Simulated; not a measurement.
# AuSn3O6, PBE: a self-consistent calculation at fixed positions

Program: an electronic-structure code (development build), plane waves with its own PAW datasets. The cell is a slab in vacuum. It was generated, and needn't be a real material.

## Input

Lengths are in Å, energies in eV and positions fractional. Keys for the starting density, mixing and convergence are left out.

```yaml
crystal:
  lattice:
    - [5.35638, 0.0, 0.0]
    - [0.023842, -3.704465, 0.0]
    - [0.0, 0.0, 13.718622]
  atoms:
    - { symbol: Au, position: [0.02647, 0.720524, 0.298531] }
    - { symbol: Sn, position: [0.510245, 0.008796, 0.410231] }
    - { symbol: Sn, position: [0.557276, 0.437645, 0.192989] }
    - { symbol: O, position: [0.353101, 0.931621, 0.244059] }
    - { symbol: O, position: [0.714836, 0.540743, 0.357319] }
    - { symbol: O, position: [0.735641, 0.408978, 0.065817] }
    - { symbol: O, position: [0.277251, 0.43135, 0.084682] }
    - { symbol: O, position: [0.828425, 0.960211, 0.204406] }
    - { symbol: O, position: [0.263221, 0.507819, 0.392203] }
    - { symbol: Sn, position: [0.998396, 0.924464, 0.067204] }
kpoints:
  mp_grid: { grid: [4, 5, 1], shift: [0.5, 0.0, 0.0] }
magnetization:
  spin_polarized: false
scf:
  occupations: { method: fermi_dirac }
  lower_state_search: "off"
hamiltonian:
  pseudopotentials: { kind: paw }
  xc: pbe
basis:
  ecutwfc: 420
```

## Result

- Free energy: -34618.9018 eV per cell, -3461.8902 eV per atom (its zero depends on the PAW datasets)
- Energy extrapolated to zero smearing: -34618.8562 eV per cell
- Valence electrons: 97
- k-points at the start of the run: 10
- Spin: not polarised

Electrons near each atom are the smooth valence density's integral over a sphere (radii in Å: Au 1.40, Sn 1.40, O 0.95). The spheres may overlap, only waves up to 11 Å⁻¹ are summed, and the values aren't ionic charges.

| Atom | Electrons |
|---|---|
| Au 1 | 18.44 |
| Sn 2 | 12.13 |
| Sn 3 | 12.32 |
| O 4 | 5.64 |
| O 5 | 5.65 |
| O 6 | 5.61 |
| O 7 | 5.53 |
| O 8 | 5.78 |
| O 9 | 5.63 |
| Sn 10 | 12.08 |

Long-wave Fourier components of the smooth valence density, as its integral over the cell times exp(-iG·r), in electrons:

| h k l | d, Å | Re | Im |
|---|---|---|---|
| 0 0 1 | 13.719 | 4.22 | -68.3 |
| 0 0 2 | 6.859 | -13.5 | 2.10 |
| 1 0 0 | 5.356 | 1.31 | 2.46 |
| 1 0 1 | 4.989 | 13.4 | 3.05 |
| 1 0 -1 | 4.989 | 9.47 | 5.13 |
| 0 0 3 | 4.573 | 11.2 | -15.2 |
| 1 0 2 | 4.222 | 2.99 | -5.24 |
| 1 0 -2 | 4.222 | -6.64 | 2.62 |
| 0 1 0 | 3.704 | -2.78 | 13.3 |
| 0 1 1 | 3.576 | 10.7 | -1.85 |
| 0 1 -1 | 3.576 | -14.7 | -9.39 |
| 1 0 3 | 3.478 | 15.4 | 1.34 |
| 1 0 -3 | 3.478 | 17.4 | -8.15 |
| 0 0 4 | 3.430 | -5.82 | -8.95 |

This state isn't known to be the ground state.
